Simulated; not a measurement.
# Cs2Cl6Re, a composed functional: a self-consistent calculation at fixed positions

Program: an electronic-structure code (development build), plane waves with its own PAW datasets. The cell is a slab in vacuum. It was generated, and needn't be a real material.

## Input

Lengths are in Å, energies in eV and positions fractional. Keys for the starting density, mixing and convergence are left out.

```yaml
crystal:
  lattice:
    - [7.437922, 0.0, 0.0]
    - [-4.568677, -12.531689, 0.0]
    - [0.0, 0.0, 18.93705177]
  atoms:
    - { symbol: Cs, position: [0.318465, 0.136013, 0.46377118] }
    - { symbol: Cs, position: [0.981417, 0.411341, 0.54278716] }
    - { symbol: Cl, position: [0.980554, 0.894137, 0.54105134] }
    - { symbol: Cl, position: [0.47703, 0.398305, 0.55114449] }
    - { symbol: Cl, position: [0.304705, 0.641265, 0.46292421] }
    - { symbol: Cl, position: [0.819617, 0.139247, 0.44885551] }
    - { symbol: Cl, position: [0.445544, 0.898048, 0.53994947] }
    - { symbol: Cl, position: [0.857066, 0.643328, 0.46395703] }
    - { symbol: Re, position: [0.140076, 0.772346, 0.4994138] }
kpoints:
  mp_grid: { grid: [3, 2, 1], shift: [0.0, 0.0, 0.0] }
magnetization:
  spin_polarized: false
scf:
  occupations: { method: fermi_dirac }
  lower_state_search: "off"
hamiltonian:
  pseudopotentials: { kind: paw }
  xc:
    exchange: { pbe: { weight: 1.0, kappa: 0.577, mu: 0.1014 } }
    correlation: pbesol
efield:
  axis: 3
  dipole_correction: true
  amplitude: 0.188
basis:
  ecutwfc: 420
```

## Result

- Free energy: -28155.8769 eV per cell, -3128.4308 eV per atom (its zero depends on the PAW datasets)
- Energy extrapolated to zero smearing: -28155.6326 eV per cell
- Valence electrons: 75
- k-points at the start of the run: 4
- Spin: not polarised

Electrons near each atom are the smooth valence density's integral over a sphere (radii in Å: Cs 1.40, Cl 1.28, Re 1.40). The spheres may overlap, only waves up to 11 Å⁻¹ are summed, and the values aren't ionic charges.

| Atom | Electrons |
|---|---|
| Cs 1 | 6.66 |
| Cs 2 | 6.66 |
| Cl 3 | 6.09 |
| Cl 4 | 6.09 |
| Cl 5 | 6.08 |
| Cl 6 | 6.09 |
| Cl 7 | 6.08 |
| Cl 8 | 6.14 |
| Re 9 | 13.14 |

Long-wave Fourier components of the smooth valence density, as its integral over the cell times exp(-iG·r), in electrons:

| h k l | d, Å | Re | Im |
|---|---|---|---|
| 0 0 1 | 18.937 | -71.4 | 0.53 |
| 0 1 0 | 12.532 | 1.60 | 13.1 |
| 0 1 1 | 10.451 | -1.85 | -14.7 |
| 0 1 -1 | 10.451 | -1.39 | -11.6 |
| 0 0 2 | 9.469 | 61.5 | -0.91 |
| 0 1 2 | 7.555 | 2.05 | 15.9 |
| 0 1 -2 | 7.555 | 1.27 | 10.8 |
| 1 -1 0 | 7.250 | -11.8 | -12.4 |
| 1 0 0 | 6.988 | 10.7 | -13.0 |
| 1 -1 1 | 6.771 | 12.5 | 12.9 |
| 1 -1 -1 | 6.771 | 10.6 | 11.4 |
| 1 0 1 | 6.556 | -9.85 | 12.0 |
| 1 0 -1 | 6.556 | -11.0 | 13.5 |
| 0 0 3 | 6.312 | -47.5 | 1.03 |

This state isn't known to be the ground state.
